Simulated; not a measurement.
# N2Ti2I2F, PBE +U: a self-consistent calculation at fixed positions

Program: an electronic-structure code (development build), plane waves with its own PAW datasets. The cell is a crystal's, with a point defect. It was generated, and needn't be a real material.

## Input

Lengths are in Å, energies in eV and positions fractional. Keys for the starting density, mixing and convergence are left out.

```yaml
crystal:
  lattice:
    - [4.047782, 0.002928, -0.000304]
    - [0.002611, 3.607869, 0.001393]
    - [-0.00069, 0.003549, 9.200538]
  atoms:
    - { symbol: "N", position: [0.98695, 0.051244, 0.982019] }
    - { symbol: "N", position: [0.484288, 0.505865, 0.028199] }
    - { symbol: Ti, position: [0.960289, 0.505971, 0.059451], spin: 1.0 }
    - { symbol: Ti, position: [0.48479, 0.968236, 0.914448], spin: 1.0 }
    - { symbol: I, position: [0.016571, 0.977173, 0.304341] }
    - { symbol: I, position: [0.478577, 0.450808, 0.700849] }
    - { symbol: F, position: [0.510743, 0.425522, 0.373093] }
kpoints:
  mp_grid: { grid: [5, 5, 2], shift: [0.0, 0.0, 0.0] }
magnetization:
  spin_polarized: true
scf:
  occupations: { method: fermi_dirac }
hamiltonian:
  pseudopotentials: { kind: paw }
  xc: pbe
  hubbard:
    projectors: all-electron-ortho-atomic
    sites: [{ species: Ti, l: d, u_eff: 2.5 }]
basis:
  ecutwfc: 420
```

## Result

- Free energy: -21600.4241 eV per cell, -3085.7749 eV per atom (its zero depends on the PAW datasets)
- Energy extrapolated to zero smearing: -21600.3873 eV per cell
- Valence electrons: 75
- k-points at the start of the run: 26
- Spin: collinear
- Total spin moment of the cell: about 0.7 μB

Electrons near each atom are the smooth valence density's integral over a sphere (radii in Å: N 1.02, Ti 1.40, I 1.40, F 0.96). The spheres may overlap, only waves up to 11 Å⁻¹ are summed, and the values aren't ionic charges. The spin moments are the program's own, from other spheres that don't overlap.

| Atom | Electrons | Spin moment, μB |
|---|---|---|
| N 1 | 5.05 | 0.01 |
| N 2 | 4.96 | 0.01 |
| Ti 3 | 11.71 | 0.00 |
| Ti 4 | 11.25 | 0.00 |
| I 5 | 14.95 | 0.25 |
| I 6 | 15.19 | 0.00 |
| F 7 | 6.57 | 0.24 |

Long-wave Fourier components of the smooth valence density, as its integral over the cell times exp(-iG·r), in electrons:

| h k l | d, Å | Re | Im |
|---|---|---|---|
| 0 0 1 | 9.200 | 14.5 | -3.43 |
| 0 0 2 | 4.600 | -1.78 | 8.37 |
| 1 0 0 | 4.048 | -6.43 | -1.27 |
| 1 0 -1 | 3.705 | 2.57 | 25.7 |
| 1 0 1 | 3.705 | 5.97 | -22.1 |
| 0 1 0 | 3.608 | -5.38 | -3.76 |
| 0 1 1 | 3.360 | 4.70 | -5.96 |
| 0 1 -1 | 3.358 | -0.02 | 11.7 |
| 0 0 3 | 3.067 | 30.2 | -4.58 |
| 1 0 -2 | 3.039 | 1.28 | 5.45 |
| 1 0 2 | 3.039 | 3.57 | 0.39 |
| 0 1 2 | 2.840 | -2.44 | 20.3 |
| 0 1 -2 | 2.838 | -0.75 | -17.6 |
| 1 1 0 | 2.695 | 15.7 | 2.40 |

This state isn't known to be the ground state.
